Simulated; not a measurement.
# Pd5ZnSe, PBE: a self-consistent calculation at fixed positions

Program: an electronic-structure code (development build), plane waves with its own PAW datasets. The cell is strained, with displaced atoms. It was generated, and needn't be a real material.

## Input

Lengths are in Å, energies in eV and positions fractional. Keys for the starting density, mixing and convergence are left out.

```yaml
crystal:
  lattice:
    - [4.051274, 0.050205, -0.055972]
    - [0.050205, 4.104517, 0.037448]
    - [-0.098307, 0.065771, 6.818552]
  atoms:
    - { symbol: Pd, position: [0.506971, 0.016147, 0.732898], spin: 1, spin_axis: [0.14144, 0.75729, 0.63758] }
    - { symbol: Pd, position: [0.006561, 0.50387, 0.728259], spin: 1, spin_axis: [0.51589, 0.83107, 0.20781] }
    - { symbol: Pd, position: [0.500637, 0.001506, 0.276623], spin: 1, spin_axis: [-0.4207, 0.73926, -0.52583] }
    - { symbol: Pd, position: [0.998729, 0.487561, 0.273461], spin: 1, spin_axis: [0.14914, 0.85901, -0.48976] }
    - { symbol: Pd, position: [0.999049, 0.007893, 0.008203], spin: 1, spin_axis: [0.9729, 0.19775, 0.11981] }
    - { symbol: Zn, position: [0.485676, 0.513131, 0.996944] }
    - { symbol: Se, position: [0.004247, 0.972654, 0.496437] }
kpoints:
  mp_grid: { grid: [5, 5, 3], shift: [0.0, 0.0, 0.5] }
magnetization:
  noncollinear: true
  spin_orbit: false
scf:
  occupations: { method: fermi_dirac }
hamiltonian:
  pseudopotentials: { kind: paw }
  xc: pbe
basis:
  ecutwfc: 420
```

## Result

- Free energy: -43654.4495 eV per cell, -6236.3499 eV per atom (its zero depends on the PAW datasets)
- Energy extrapolated to zero smearing: -43654.4091 eV per cell
- Valence electrons: 118
- k-points at the start of the run: 75
- Spin: spinor wavefunctions, with every site's spin moment under 0.01 μB

Electrons near each atom are the smooth valence density's integral over a sphere (radii in Å: Pd 1.40, Zn 1.40, Se 1.40). The spheres may overlap, only waves up to 11 Å⁻¹ are summed, and the values aren't ionic charges.

| Atom | Electrons |
|---|---|
| Pd 1 | 17.32 |
| Pd 2 | 17.32 |
| Pd 3 | 17.36 |
| Pd 4 | 17.35 |
| Pd 5 | 17.30 |
| Zn 6 | 11.25 |
| Se 7 | 15.29 |

Long-wave Fourier components of the smooth valence density, as its integral over the cell times exp(-iG·r), in electrons:

| h k l | d, Å | Re | Im |
|---|---|---|---|
| 0 0 1 | 6.816 | 3.73 | -0.80 |
| 0 1 0 | 4.103 | 16.8 | -0.04 |
| 1 0 0 | 4.049 | 16.9 | -0.92 |
| 0 1 1 | 3.546 | -7.76 | -2.78 |
| 1 0 -1 | 3.526 | -8.13 | 0.75 |
| 0 1 -1 | 3.486 | -7.43 | -0.53 |
| 1 0 1 | 3.438 | -7.79 | -1.61 |
| 0 0 2 | 3.408 | -15.7 | 1.30 |
| 1 1 0 | 2.919 | -15.2 | 2.68 |
| 1 -1 0 | 2.847 | -15.1 | 0.23 |
| 1 1 -1 | 2.690 | 17.3 | -1.38 |
| 1 1 1 | 2.676 | 11.3 | -2.62 |
| 1 -1 -1 | 2.659 | 13.1 | 4.55 |
| 0 1 2 | 2.647 | 12.3 | 3.53 |

This state isn't known to be the ground state.
